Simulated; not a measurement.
# Li2Mn4O8, PBE: a self-consistent calculation at fixed positions

Program: an electronic-structure code (development build), plane waves with its own PAW datasets. The cell matches entry 4001896 of the Crystallography Open Database, at 0.987 times its volume per atom.

## Input

Lengths are in Å, energies in eV and positions fractional. Keys for the starting density, mixing and convergence are left out.

```yaml
crystal:
  lattice:
    - [0.0, 4.10559619, 4.10559619]
    - [4.10559619, 0.0, 4.10559619]
    - [4.10559619, 4.10559619, 0.0]
  atoms:
    - { symbol: Li, position: [0.125, 0.125, 0.125] }
    - { symbol: Li, position: [0.875, 0.875, 0.875] }
    - { symbol: Mn, position: [0.5, 0.5, 0.5] }
    - { symbol: Mn, position: [0.0, 0.5, 0.5] }
    - { symbol: Mn, position: [0.5, 0.5, 0.0] }
    - { symbol: Mn, position: [0.5, 0.0, 0.5] }
    - { symbol: O, position: [0.2632, 0.2632, 0.2632] }
    - { symbol: O, position: [0.2896, 0.7368, 0.7368] }
    - { symbol: O, position: [0.2632, 0.2632, 0.7104] }
    - { symbol: O, position: [0.7368, 0.2896, 0.7368] }
    - { symbol: O, position: [0.7104, 0.2632, 0.2632] }
    - { symbol: O, position: [0.7368, 0.7368, 0.7368] }
    - { symbol: O, position: [0.2632, 0.7104, 0.2632] }
    - { symbol: O, position: [0.7368, 0.7368, 0.2896] }
kpoints:
  mp_grid: { grid: [4, 4, 4], shift: [0.0, 0.0, 0.0] }
magnetization:
  spin_polarized: true
scf:
  occupations: { method: fermi_dirac }
hamiltonian:
  pseudopotentials: { kind: paw }
  xc: pbe
total_charge: 1
basis:
  ecutwfc: 420
```

## Result

- Free energy: -20560.4125 eV per cell, -1468.6009 eV per atom (its zero depends on the PAW datasets)
- Energy extrapolated to zero smearing: -20560.3602 eV per cell
- Valence electrons: 113
- k-points at the start of the run: 8
- Spin: collinear
- Total spin moment of the cell: about 11.0 μB

Electrons near each atom are the smooth valence density's integral over a sphere (radii in Å: Li 1.40, Mn 1.40, O 0.95). The spheres may overlap, only waves up to 11 Å⁻¹ are summed, and the values aren't ionic charges. The spin moments are the program's own, from other spheres that don't overlap.

| Atom | Electrons | Spin moment, μB |
|---|---|---|
| Li 1 | 3.49 | 0.01 |
| Li 2 | 3.49 | 0.01 |
| Mn 3 | 15.40 | 2.36 |
| Mn 4 | 15.40 | 2.36 |
| Mn 5 | 15.40 | 2.36 |
| Mn 6 | 15.40 | 2.36 |
| O 7 | 5.67 | 0.02 |
| O 8 | 5.67 | 0.02 |
| O 9 | 5.67 | 0.02 |
| O 10 | 5.67 | 0.02 |
| O 11 | 5.67 | 0.02 |
| O 12 | 5.67 | 0.02 |
| O 13 | 5.67 | 0.02 |
| O 14 | 5.67 | 0.02 |

Long-wave Fourier components of the smooth valence density, as its integral over the cell times exp(-iG·r), in electrons:

| h k l | d, Å | Re | Im |
|---|---|---|---|
| 0 0 1 | 4.741 | -26.9 | 0.00 |
| 0 1 0 | 4.741 | -26.9 | 0.00 |
| 1 0 0 | 4.741 | -26.9 | 0.00 |
| 1 1 1 | 4.741 | 26.9 | 0.00 |
| 0 1 -1 | 2.903 | 4.67 | 0.00 |
| 1 0 -1 | 2.903 | 4.67 | 0.00 |
| 1 1 2 | 2.903 | -4.67 | 0.00 |
| 1 2 1 | 2.903 | -4.67 | 0.00 |
| 1 -1 0 | 2.903 | 4.67 | 0.00 |
| 2 1 1 | 2.903 | -4.67 | 0.00 |
| 0 1 2 | 2.476 | -19.1 | 0.00 |
| 0 2 1 | 2.476 | -19.1 | 0.00 |
| 1 0 2 | 2.476 | -19.1 | 0.00 |
| 1 1 -1 | 2.476 | 19.1 | 0.00 |

This state isn't known to be the ground state.
